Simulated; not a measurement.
# Bi4, HSE06: a self-consistent calculation at fixed positions

Program: an electronic-structure code (development build), plane waves with its own PAW datasets. The cell is a known structure type with other elements put in, then strained and with its atoms displaced. It was generated, and needn't be a real material.

## Input

Lengths are in Å, energies in eV and positions fractional. Keys for the starting density, mixing and convergence are left out.

```yaml
crystal:
  lattice:
    - [4.575277, 0.050947, -0.003965]
    - [2.215963, -6.508478, -0.009097]
    - [0.004519, -0.005763, -5.263722]
  atoms:
    - { symbol: Bi, position: [0.485085, 0.144081, 0.954969] }
    - { symbol: Bi, position: [0.54044, 0.83093, 0.469316] }
    - { symbol: Bi, position: [0.154524, 0.646125, 0.998466] }
    - { symbol: Bi, position: [0.882483, 0.309361, 0.512296] }
kpoints:
  mp_grid: { grid: [3, 2, 2], shift: [0, 0, 0] }
magnetization:
  spin_polarized: false
scf:
  occupations: { method: fermi_dirac }
hamiltonian:
  pseudopotentials: { kind: paw }
  xc: hse06
basis:
  ecutwfc: 420
```

## Result

The hybrid ran on the mesh above. Its free energy and density were then corrected to a 4×3×4 mesh, by adding the change that a PBE run showed between the two meshes.

- Free energy: -49599.8045 eV per cell, -12399.9511 eV per atom (its zero depends on the PAW datasets)
- Valence electrons: 60
- k-points at the start of the run: 8
- Spin: not polarised

Electrons near each atom are the smooth valence density's integral over a sphere (radii in Å: Bi 1.40). The spheres may overlap, only waves up to 11 Å⁻¹ are summed, and the values aren't ionic charges.

| Atom | Electrons |
|---|---|
| Bi 1 | 12.67 |
| Bi 2 | 12.65 |
| Bi 3 | 12.62 |
| Bi 4 | 12.63 |

Long-wave Fourier components of the smooth valence density, as its integral over the cell times exp(-iG·r), in electrons:

| h k l | d, Å | Re | Im |
|---|---|---|---|
| 0 1 0 | 6.533 | 1.68 | -0.63 |
| 0 0 1 | 5.264 | -0.22 | 2.07 |
| 1 0 0 | 4.348 | -7.04 | 0.05 |
| 1 1 0 | 4.288 | -7.49 | 0.20 |
| 0 1 1 | 4.103 | 3.36 | 1.57 |
| 0 1 -1 | 4.094 | -6.01 | 0.63 |
| 1 0 1 | 3.354 | -1.32 | -16.3 |
| 1 0 -1 | 3.350 | -1.84 | -15.7 |
| 1 1 1 | 3.328 | -2.66 | 28.3 |
| 1 1 -1 | 3.321 | 2.17 | 28.7 |
| 0 2 0 | 3.266 | -15.1 | -3.49 |
| 1 -1 0 | 3.190 | -22.4 | 5.20 |
| 1 2 0 | 3.120 | -12.2 | -2.33 |
| 0 2 1 | 2.778 | 8.26 | -24.6 |

This state isn't known to be the ground state.
